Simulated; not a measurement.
# Ag6Se4Rb2, r2SCAN: a self-consistent calculation at fixed positions

Program: an electronic-structure code (development build), plane waves with its own PAW datasets. The cell is a known structure type with other elements put in, then strained and with its atoms displaced. It was generated, and needn't be a real material.

## Input

Lengths are in Å, energies in eV and positions fractional. Keys for the starting density, mixing and convergence are left out.

```yaml
crystal:
  lattice:
    - [0.07126, 4.497655, 0.039216]
    - [8.634635, -2.113422, -0.053903]
    - [3.577905, -0.016274, -8.259335]
  atoms:
    - { symbol: Ag, position: [0.702335, 0.390416, 0.547569] }
    - { symbol: Ag, position: [0.319917, 0.622115, 0.435297] }
    - { symbol: Se, position: [0.543292, 0.05487, 0.755158] }
    - { symbol: Se, position: [0.463503, 0.959489, 0.228767] }
    - { symbol: Se, position: [0.183641, 0.40381, 0.299115] }
    - { symbol: Se, position: [0.787682, 0.606106, 0.695568] }
    - { symbol: Ag, position: [0.051948, 0.120113, 0.613307] }
    - { symbol: Ag, position: [0.94792, 0.881241, 0.400551] }
    - { symbol: Rb, position: [0.1244, 0.26999, 0.954408] }
    - { symbol: Rb, position: [0.878967, 0.726402, 0.051889] }
    - { symbol: Ag, position: [0.5947, 0.171736, 0.380355] }
    - { symbol: Ag, position: [0.396601, 0.812497, 0.62387] }
kpoints:
  mp_grid: { grid: [4, 3, 3], shift: [0.0, 0.0, 0.5] }
magnetization:
  spin_polarized: false
scf:
  occupations: { method: fermi_dirac, width: 0.0521 }
  lower_state_search: "off"
hamiltonian:
  pseudopotentials: { kind: paw }
  xc: r2scan
basis:
  ecutwfc: 500
```

## Result

- Free energy: -74098.0399 eV per cell, -6174.8367 eV per atom (its zero depends on the PAW datasets)
- Energy extrapolated to zero smearing: -74098.0398 eV per cell
- Valence electrons: 196
- k-points at the start of the run: 19
- Spin: not polarised

Electrons near each atom are the smooth valence density's integral over a sphere (radii in Å: Ag 1.40, Se 1.40, Rb 1.40). The spheres may overlap, only waves up to 11 Å⁻¹ are summed, and the values aren't ionic charges.

| Atom | Electrons |
|---|---|
| Ag 1 | 18.00 |
| Ag 2 | 18.02 |
| Se 3 | 15.08 |
| Se 4 | 15.03 |
| Se 5 | 14.96 |
| Se 6 | 14.97 |
| Ag 7 | 18.10 |
| Ag 8 | 18.04 |
| Rb 9 | 7.45 |
| Rb 10 | 7.45 |
| Ag 11 | 17.97 |
| Ag 12 | 18.00 |

Long-wave Fourier components of the smooth valence density, as its integral over the cell times exp(-iG·r), in electrons:

| h k l | d, Å | Re | Im |
|---|---|---|---|
| 0 0 1 | 8.244 | -79.5 | -0.60 |
| 0 1 0 | 7.938 | 17.1 | 1.12 |
| 0 1 1 | 7.389 | -0.84 | -0.29 |
| 0 1 -1 | 4.831 | 4.43 | -2.71 |
| 0 1 2 | 4.464 | -9.27 | -1.48 |
| 1 0 0 | 4.367 | -15.6 | 1.31 |
| 0 2 1 | 4.317 | 27.1 | -2.46 |
| 1 -1 0 | 4.285 | -21.0 | 1.25 |
| 0 0 2 | 4.122 | -5.65 | -1.80 |
| 1 0 1 | 4.017 | -10.0 | -2.16 |
| 1 -1 -1 | 4.013 | -4.45 | -3.54 |
| 0 2 0 | 3.969 | 4.59 | -4.74 |
| 1 0 -1 | 3.718 | 25.6 | -2.14 |
| 0 2 2 | 3.695 | -32.4 | 5.32 |

This state isn't known to be the ground state.
